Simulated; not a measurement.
# H4PtNa2, a composed functional: a self-consistent calculation at fixed positions

Program: an electronic-structure code (development build), plane waves with its own PAW datasets. The cell is strained, with displaced atoms. It was generated, and needn't be a real material.

## Input

Lengths are in Å, energies in eV and positions fractional. Keys for the starting density, mixing and convergence are left out.

```yaml
crystal:
  lattice:
    - [-2.637211, 2.679068, 3.408627]
    - [2.725004, -2.643364, 3.448996]
    - [2.587272, 2.593425, -3.380957]
  atoms:
    - { symbol: H, position: [0.176067, 0.177206, 0.402947] }
    - { symbol: H, position: [0.22735, 0.764031, 0.020513] }
    - { symbol: H, position: [0.74689, 0.810722, 0.560146] }
    - { symbol: H, position: [0.794038, 0.235193, 0.968492] }
    - { symbol: Pt, position: [0.940336, 0.942805, 0.956039] }
    - { symbol: Na, position: [0.69392, 0.259843, 0.432208] }
    - { symbol: Na, position: [0.172024, 0.638661, 0.402603] }
kpoints:
  mp_grid: { grid: [3, 3, 3], shift: [0, 0, 0] }
magnetization:
  spin_polarized: false
scf:
  occupations: { method: fermi_dirac }
hamiltonian:
  pseudopotentials: { kind: paw }
  xc:
    exchange: pbe
    correlation: pbe
    exx: { coeff: 0.326, omega: 0.28 }
basis:
  ecutwfc: 420
```

## Result

The hybrid ran on the mesh above. Its free energy and density were then corrected to a 4×4×5 mesh, by adding the change that a PBE run showed between the two meshes.

- Free energy: -15564.7937 eV per cell, -2223.5420 eV per atom (its zero depends on the PAW datasets)
- Valence electrons: 40
- k-points at the start of the run: 14
- Spin: not polarised

Electrons near each atom are the smooth valence density's integral over a sphere (radii in Å: H 0.66, Pt 1.40, Na 1.40). The spheres may overlap, only waves up to 11 Å⁻¹ are summed, and the values aren't ionic charges.

| Atom | Electrons |
|---|---|
| H 1 | 0.71 |
| H 2 | 0.64 |
| H 3 | 0.81 |
| H 4 | 0.68 |
| Pt 5 | 17.41 |
| Na 6 | 8.25 |
| Na 7 | 8.29 |

Long-wave Fourier components of the smooth valence density, as its integral over the cell times exp(-iG·r), in electrons:

| h k l | d, Å | Re | Im |
|---|---|---|---|
| 0 1 0 | 4.252 | 8.60 | 3.17 |
| 1 0 0 | 4.201 | 14.6 | 5.53 |
| 0 1 -1 | 4.157 | 17.9 | 0.30 |
| 1 0 -1 | 4.147 | 15.1 | 1.31 |
| 1 -1 0 | 3.777 | -0.68 | -0.79 |
| 0 0 1 | 3.706 | 0.04 | -3.67 |
| 1 1 -1 | 3.428 | 1.15 | 2.67 |
| 1 -1 -1 | 2.655 | 17.7 | -7.11 |
| 1 -1 1 | 2.636 | 16.7 | 9.59 |
| 0 2 -1 | 2.552 | 17.8 | 5.01 |
| 1 1 0 | 2.549 | 15.2 | 13.2 |
| 2 0 -1 | 2.525 | 19.8 | 8.55 |
| 1 1 -2 | 2.485 | 19.8 | -2.12 |
| 1 -2 0 | 2.269 | 14.7 | -4.12 |

This state isn't known to be the ground state.
